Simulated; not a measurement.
# Tm2Mg4, PBE: a self-consistent calculation at fixed positions

Program: an electronic-structure code (development build), plane waves with its own PAW datasets. The cell is a crystal's, with a point defect. It was generated, and needn't be a real material.

## Input

Lengths are in Å, energies in eV and positions fractional. Keys for the starting density, mixing and convergence are left out.

```yaml
crystal:
  lattice:
    - [0.025989, 4.133955, 4.13245]
    - [4.046249, 0.071922, 4.086517]
    - [4.102388, 4.144161, 0.015783]
  atoms:
    - { symbol: Tm, position: [0.030922, 0.953238, 0.016894] }
    - { symbol: Mg, position: [0.277086, 0.268936, 0.228949] }
    - { symbol: Mg, position: [0.594577, 0.650304, 0.624857] }
    - { symbol: Mg, position: [0.116535, 0.639236, 0.586987] }
    - { symbol: Mg, position: [0.609478, 0.624485, 0.158686] }
    - { symbol: Tm, position: [0.57837, 0.135326, 0.637998] }
kpoints:
  mp_grid: { grid: [4, 4, 4], shift: [0.0, 0.0, 0.0] }
magnetization:
  spin_polarized: false
scf:
  occupations: { method: fermi_dirac }
  lower_state_search: "off"
hamiltonian:
  pseudopotentials: { kind: paw }
  xc: pbe
basis:
  ecutwfc: 420
```

## Result

- Free energy: -33516.4036 eV per cell, -5586.0673 eV per atom (its zero depends on the PAW datasets)
- Energy extrapolated to zero smearing: -33516.0456 eV per cell
- Valence electrons: 86
- k-points at the start of the run: 36
- Spin: not polarised

Electrons near each atom are the smooth valence density's integral over a sphere (radii in Å: Tm 1.40, Mg 1.40). The spheres may overlap, only waves up to 11 Å⁻¹ are summed, and the values aren't ionic charges.

| Atom | Electrons |
|---|---|
| Tm 1 | 20.93 |
| Mg 2 | 8.91 |
| Mg 3 | 9.14 |
| Mg 4 | 9.14 |
| Mg 5 | 9.13 |
| Tm 6 | 21.12 |

Long-wave Fourier components of the smooth valence density, as its integral over the cell times exp(-iG·r), in electrons:

| h k l | d, Å | Re | Im |
|---|---|---|---|
| 1 1 1 | 4.764 | 3.61 | -13.5 |
| 0 0 1 | 4.741 | -0.87 | 7.52 |
| 1 0 0 | 4.724 | -6.83 | 1.46 |
| 0 1 0 | 4.654 | 13.7 | 2.05 |
| 1 0 1 | 4.102 | 13.4 | -15.2 |
| 1 1 0 | 4.101 | 7.67 | 13.9 |
| 0 1 1 | 4.061 | 14.1 | 13.3 |
| 2 1 1 | 2.922 | 29.3 | -2.14 |
| 1 1 2 | 2.915 | 30.6 | 4.08 |
| 1 0 -1 | 2.897 | 29.7 | 2.71 |
| 0 1 -1 | 2.879 | 12.3 | -0.81 |
| 1 2 1 | 2.875 | 13.2 | 2.16 |
| 1 -1 0 | 2.857 | 12.7 | -10.8 |
| 2 1 2 | 2.494 | 14.4 | -15.4 |

This state isn't known to be the ground state.
